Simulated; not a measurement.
# Ag3Ca3As3, r2SCAN: a self-consistent calculation at fixed positions

Program: an electronic-structure code (development build), plane waves with its own PAW datasets. The cell is strained, with displaced atoms. It was generated, and needn't be a real material.

## Input

Lengths are in Å, energies in eV and positions fractional. Keys for the starting density, mixing and convergence are left out.

```yaml
crystal:
  lattice:
    - [7.163984, -0.047156, -0.206151]
    - [-3.62283, 6.199167, 0.123573]
    - [-0.122191, 0.014029, 4.451075]
  atoms:
    - { symbol: Ag, position: [0.227966, 0.98859, 0.981867] }
    - { symbol: Ag, position: [0.745827, 0.727291, 0.964357] }
    - { symbol: Ag, position: [0.011072, 0.248772, 0.006157] }
    - { symbol: Ca, position: [0.592308, 0.007669, 0.470737] }
    - { symbol: Ca, position: [0.393921, 0.422769, 0.504847] }
    - { symbol: Ca, position: [0.006255, 0.581763, 0.498227] }
    - { symbol: As, position: [0.323992, 0.661862, 0.989141] }
    - { symbol: As, position: [0.636632, 0.304238, 0.984934] }
    - { symbol: As, position: [0.016765, 0.995404, 0.425111] }
kpoints:
  mp_grid: { grid: [3, 3, 4], shift: [0.0, 0.0, 0.5] }
magnetization:
  spin_polarized: false
scf:
  occupations: { method: fermi_dirac }
  lower_state_search: "off"
hamiltonian:
  pseudopotentials: { kind: paw }
  xc: r2scan
basis:
  ecutwfc: 500
```

## Result

- Free energy: -42878.0690 eV per cell, -4764.2299 eV per atom (its zero depends on the PAW datasets)
- Energy extrapolated to zero smearing: -42878.0685 eV per cell
- Valence electrons: 132
- k-points at the start of the run: 18
- Spin: not polarised

Electrons near each atom are the smooth valence density's integral over a sphere (radii in Å: Ag 1.40, Ca 1.40, As 1.40). The spheres may overlap, only waves up to 11 Å⁻¹ are summed, and the values aren't ionic charges.

| Atom | Electrons |
|---|---|
| Ag 1 | 18.15 |
| Ag 2 | 18.05 |
| Ag 3 | 18.12 |
| Ca 4 | 8.42 |
| Ca 5 | 8.46 |
| Ca 6 | 8.43 |
| As 7 | 14.20 |
| As 8 | 14.15 |
| As 9 | 14.18 |

Long-wave Fourier components of the smooth valence density, as the integral over the cell of the density times exp(-iG·r), in electrons:

| h k l | d, Å | Re | Im |
|---|---|---|---|
| 1 -1 0 | 6.226 | 12.7 | -2.16 |
| 0 1 0 | 6.175 | 10.3 | -0.01 |
| 1 0 0 | 6.157 | 12.3 | -5.21 |
| 0 0 1 | 4.446 | 38.3 | -0.14 |
| 1 -1 -1 | 3.710 | -3.59 | -0.26 |
| 1 0 -1 | 3.684 | -1.33 | 4.99 |
| 0 1 1 | 3.618 | -5.88 | -6.66 |
| 0 1 -1 | 3.598 | 0.59 | 5.40 |
| 1 -2 0 | 3.588 | 7.44 | -20.2 |
| 2 -1 0 | 3.578 | 15.5 | 12.4 |
| 1 1 0 | 3.549 | 13.0 | -13.0 |
| 1 -1 1 | 3.533 | 1.71 | -3.26 |
| 1 0 1 | 3.529 | -4.25 | -6.56 |
| 2 -2 0 | 3.113 | -1.54 | -4.09 |

This state isn't known to be the ground state.
